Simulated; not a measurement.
# Pd2S2, r2SCAN: a self-consistent calculation at fixed positions

Program: an electronic-structure code (development build), plane waves with its own PAW datasets. The cell is a crystal's, with a point defect. It was generated, and needn't be a real material.

## Input

Lengths are in Å, energies in eV and positions fractional. Keys for the starting density, mixing and convergence are left out.

```yaml
crystal:
  lattice:
    - [1.832305, 2.981123, -0.099165]
    - [-1.684576, 2.895832, -0.063352]
    - [-0.059908, -0.156958, 5.753814]
  atoms:
    - { symbol: Pd, position: [0.015249, 0.999351, 0.011111] }
    - { symbol: S, position: [0.989377, 0.004305, 0.492591] }
    - { symbol: S, position: [0.325528, 0.346355, 0.26185] }
    - { symbol: Pd, position: [0.662288, 0.649797, 0.753092] }
kpoints:
  mp_grid: { grid: [6, 6, 3], shift: [0.5, 0.0, 0.5] }
magnetization:
  spin_polarized: false
scf:
  occupations: { method: gaussian, width: 0.0156 }
  lower_state_search: "off"
hamiltonian:
  pseudopotentials: { kind: paw }
  xc: r2scan
basis:
  ecutwfc: 500
```

## Result

- Free energy: -15781.3697 eV per cell, -3945.3424 eV per atom (its zero depends on the PAW datasets)
- Energy extrapolated to zero smearing: -15781.3697 eV per cell
- Valence electrons: 48
- k-points at the start of the run: 54
- Spin: not polarised

Electrons near each atom are the smooth valence density's integral over a sphere (radii in Å: Pd 1.40, S 1.32). The spheres may overlap, only waves up to 11 Å⁻¹ are summed, and the values aren't ionic charges.

| Atom | Electrons |
|---|---|
| Pd 1 | 17.63 |
| S 2 | 5.46 |
| S 3 | 5.49 |
| Pd 4 | 17.55 |

Long-wave Fourier components of the smooth valence density, as the integral over the cell of the density times exp(-iG·r), in electrons:

| h k l | d, Å | Re | Im |
|---|---|---|---|
| 0 0 1 | 5.747 | 11.0 | 9.80 |
| 1 0 0 | 3.080 | 7.04 | 6.80 |
| 0 1 0 | 2.951 | 5.77 | 7.25 |
| 1 1 0 | 2.933 | 8.32 | -9.40 |
| 0 0 2 | 2.873 | -0.07 | -0.60 |
| 1 0 -1 | 2.767 | 19.9 | 4.66 |
| 1 1 -1 | 2.671 | -3.00 | 2.51 |
| 1 0 1 | 2.666 | -2.45 | -6.25 |
| 0 1 -1 | 2.638 | 18.4 | 6.21 |
| 0 1 1 | 2.613 | -1.62 | -5.42 |
| 1 1 1 | 2.557 | 19.1 | -5.07 |
| 1 0 -2 | 2.150 | 14.2 | -5.49 |
| 1 1 -2 | 2.110 | 12.4 | 7.03 |
| 0 1 -2 | 2.071 | 13.9 | -4.30 |

This state isn't known to be the ground state.
